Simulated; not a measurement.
# VCr, r2SCAN: a self-consistent calculation at fixed positions

Program: an electronic-structure code (development build), plane waves with its own PAW datasets. The system is an isolated atom, molecule or cluster in a periodic box.

## Input

Lengths are in Å, energies in eV and positions fractional. Keys for the starting density, mixing and convergence are left out.

```yaml
crystal:
  lattice:
    - [8.87818, 0.0, 0.0]
    - [0.0, 9.395375, 0.0]
    - [0.0, 0.0, 9.237412]
  atoms:
    - { symbol: V, position: [0.597091115, 0.39963924, 0.418007806], spin: 3.0 }
    - { symbol: Cr, position: [0.402908885, 0.60036076, 0.581992194], spin: 6.0 }
kpoints:
  mp_grid: { grid: [1, 1, 1], shift: [0.0, 0.0, 0.0] }
magnetization:
  spin_polarized: true
scf:
  occupations: { method: fermi_dirac }
hamiltonian:
  pseudopotentials: { kind: paw }
  xc: r2scan
basis:
  ecutwfc: 500
```

## Result

- Free energy: -6292.4717 eV per cell, -3146.2359 eV per atom (its zero depends on the PAW datasets)
- Energy extrapolated to zero smearing: -6292.4622 eV per cell
- Valence electrons: 27
- k-points at the start of the run: 1
- Spin: collinear
- Total spin moment of the cell: about 1.0 μB

Electrons near each atom are the smooth valence density's integral over a sphere (radii in Å: V 1.40, Cr 1.40). The spheres may overlap, only waves up to 11 Å⁻¹ are summed, and the values aren't ionic charges. The spin moments are the program's own, from other spheres that don't overlap.

| Atom | Electrons | Spin moment, μB |
|---|---|---|
| V 1 | 11.68 | -3.47 |
| Cr 2 | 12.81 | 4.55 |

Long-wave Fourier components of the smooth valence density, as its integral over the cell times exp(-iG·r), in electrons:

| h k l | d, Å | Re | Im |
|---|---|---|---|
| 0 1 0 | 9.395 | -20.7 | 0.64 |
| 0 0 1 | 9.237 | -22.3 | 0.54 |
| 1 0 0 | 8.878 | -20.9 | -0.63 |
| 0 1 1 | 6.587 | 10.2 | -1.03 |
| 0 1 -1 | 6.587 | 24.1 | -0.12 |
| 1 1 0 | 6.453 | 24.2 | -0.02 |
| 1 -1 0 | 6.453 | 8.07 | 1.07 |
| 1 0 1 | 6.401 | 24.0 | 0.11 |
| 1 0 -1 | 6.401 | 10.6 | 0.99 |
| 1 1 1 | 5.290 | -19.9 | 0.58 |
| 1 1 -1 | 5.290 | -20.4 | -0.49 |
| 1 -1 1 | 5.290 | -17.3 | -0.74 |
| 1 -1 -1 | 5.290 | 3.91 | -1.15 |
| 0 2 0 | 4.698 | 6.96 | -1.02 |

This state isn't known to be the ground state.
